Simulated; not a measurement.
# PtS4Cu2Ge, a composed functional: a self-consistent calculation at fixed positions

Program: an electronic-structure code (development build), plane waves with its own PAW datasets. The cell is a known structure type with other elements put in, then strained and with its atoms displaced. It was generated, and needn't be a real material.

## Input

Lengths are in Å, energies in eV and positions fractional. Keys for the starting density, mixing and convergence are left out.

```yaml
crystal:
  lattice:
    - [-0.005745, 5.347594, -0.006413]
    - [5.341185, -0.005745, 0.002706]
    - [2.665044, 2.677265, -5.281941]
  atoms:
    - { symbol: Pt, position: [0.983302, 0.994418, 0.032908] }
    - { symbol: S, position: [0.388497, 0.430859, 0.740534] }
    - { symbol: S, position: [0.621747, 0.173462, 0.256467] }
    - { symbol: S, position: [0.869306, 0.841292, 0.745077] }
    - { symbol: S, position: [0.169341, 0.63155, 0.245665] }
    - { symbol: Cu, position: [0.755399, 0.26052, 0.470431] }
    - { symbol: Cu, position: [0.227044, 0.755195, 0.493966] }
    - { symbol: Ge, position: [0.48991, 0.530552, 0.028117] }
kpoints:
  mp_grid: { grid: [4, 4, 4], shift: [0.5, 0.0, 0.0] }
magnetization:
  spin_polarized: false
scf:
  occupations: { method: fermi_dirac }
  lower_state_search: "off"
hamiltonian:
  pseudopotentials: { kind: paw }
  xc:
    exchange: { pbe: { weight: 1.0, kappa: 0.963, mu: 0.1911 } }
    correlation: lda
basis:
  ecutwfc: 420
```

## Result

- Free energy: -33840.5168 eV per cell, -4230.0646 eV per atom (its zero depends on the PAW datasets)
- Energy extrapolated to zero smearing: -33840.4284 eV per cell
- Valence electrons: 94
- k-points at the start of the run: 32
- Spin: not polarised

Electrons near each atom are the smooth valence density's integral over a sphere (radii in Å: Pt 1.40, S 1.32, Cu 1.40, Ge 1.40). The spheres may overlap, only waves up to 11 Å⁻¹ are summed, and the values aren't ionic charges.

| Atom | Electrons |
|---|---|
| Pt 1 | 16.92 |
| S 2 | 5.37 |
| S 3 | 5.78 |
| S 4 | 5.58 |
| S 5 | 5.94 |
| Cu 6 | 18.81 |
| Cu 7 | 19.02 |
| Ge 8 | 13.75 |

Long-wave Fourier components of the smooth valence density, as its integral over the cell times exp(-iG·r), in electrons:

| h k l | d, Å | Re | Im |
|---|---|---|---|
| 0 0 1 | 5.280 | -7.96 | -9.00 |
| 1 0 1 | 4.775 | 1.53 | 0.26 |
| 0 1 0 | 4.768 | 0.01 | 3.91 |
| 1 0 0 | 4.766 | 4.43 | 0.56 |
| 0 1 1 | 4.764 | -0.95 | 1.17 |
| 1 -1 0 | 3.783 | -8.14 | 0.32 |
| 1 1 1 | 3.775 | -8.38 | -9.69 |
| 1 -1 1 | 3.079 | 48.8 | 16.2 |
| 1 1 2 | 3.072 | 46.2 | -11.2 |
| 1 -1 -1 | 3.072 | 48.9 | -3.68 |
| 1 1 0 | 3.069 | 52.0 | 10.9 |
| 1 0 2 | 2.943 | -0.14 | -0.85 |
| 0 1 -1 | 2.941 | 4.93 | 2.77 |
| 0 1 2 | 2.938 | 7.35 | 1.33 |

This state isn't known to be the ground state.
